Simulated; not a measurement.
# Al2H8Ca2, PBE: a self-consistent calculation at fixed positions

Program: an electronic-structure code (development build), plane waves with its own PAW datasets. The cell is a known structure type with other elements put in, then strained and with its atoms displaced. It was generated, and needn't be a real material.

## Input

Lengths are in Å, energies in eV and positions fractional. Keys for the starting density, mixing and convergence are left out.

```yaml
crystal:
  lattice:
    - [0.014256, 5.127672, 0.002759]
    - [5.133415, 0.014256, -0.007501]
    - [2.582155, 2.567903, -5.726751]
  atoms:
    - { symbol: Al, position: [0.871642, 0.618474, 0.751341] }
    - { symbol: Al, position: [0.129105, 0.382938, 0.247558] }
    - { symbol: H, position: [0.65655, 0.322055, 0.901072] }
    - { symbol: H, position: [0.803353, 0.426492, 0.424025] }
    - { symbol: H, position: [0.93938, 0.774959, 0.909226] }
    - { symbol: H, position: [0.271827, 0.169623, 0.412441] }
    - { symbol: H, position: [0.34349, 0.685652, 0.099367] }
    - { symbol: H, position: [0.192175, 0.560581, 0.59018] }
    - { symbol: H, position: [0.054602, 0.222769, 0.087124] }
    - { symbol: H, position: [0.736443, 0.855913, 0.576798] }
    - { symbol: Ca, position: [0.37821, 0.129237, 0.74624] }
    - { symbol: Ca, position: [0.62646, 0.887307, 0.242653] }
kpoints:
  mp_grid: { grid: [4, 4, 3], shift: [0.5, 0.5, 0.5] }
magnetization:
  spin_polarized: false
scf:
  occupations: { method: fermi_dirac }
  lower_state_search: "off"
hamiltonian:
  pseudopotentials: { kind: paw }
  xc: pbe
basis:
  ecutwfc: 420
```

## Result

- Free energy: -4836.7162 eV per cell, -403.0597 eV per atom (its zero depends on the PAW datasets)
- Energy extrapolated to zero smearing: -4836.6378 eV per cell
- Valence electrons: 34
- k-points at the start of the run: 24
- Spin: not polarised

Electrons near each atom are the smooth valence density's integral over a sphere (radii in Å: Al 1.40, H 0.66, Ca 1.40). The spheres may overlap, only waves up to 11 Å⁻¹ are summed, and the values aren't ionic charges.

| Atom | Electrons |
|---|---|
| Al 1 | 2.35 |
| Al 2 | 2.33 |
| H 3 | 0.70 |
| H 4 | 0.67 |
| H 5 | 0.67 |
| H 6 | 0.69 |
| H 7 | 0.70 |
| H 8 | 0.68 |
| H 9 | 0.66 |
| H 10 | 0.67 |
| Ca 11 | 8.41 |
| Ca 12 | 8.41 |

Long-wave Fourier components of the smooth valence density, as its integral over the cell times exp(-iG·r), in electrons:

| h k l | d, Å | Re | Im |
|---|---|---|---|
| 0 0 1 | 5.724 | 0.08 | 0.05 |
| 0 1 1 | 4.689 | 7.50 | -0.13 |
| 1 0 0 | 4.682 | -7.44 | 0.20 |
| 0 1 0 | 4.679 | 7.50 | -0.69 |
| 1 0 1 | 4.678 | 7.26 | 0.23 |
| 1 1 1 | 3.638 | 0.23 | -0.16 |
| 1 -1 0 | 3.618 | -0.34 | 0.08 |
| 1 1 2 | 3.072 | 12.5 | -0.10 |
| 1 1 0 | 3.068 | -12.4 | 0.87 |
| 0 1 2 | 3.067 | -6.09 | -0.22 |
| 1 0 -1 | 3.063 | -6.04 | 0.28 |
| 1 -1 -1 | 3.062 | -12.9 | -0.05 |
| 1 0 2 | 3.060 | 6.45 | 0.60 |
| 0 1 -1 | 3.058 | -5.94 | 0.84 |

This state isn't known to be the ground state.
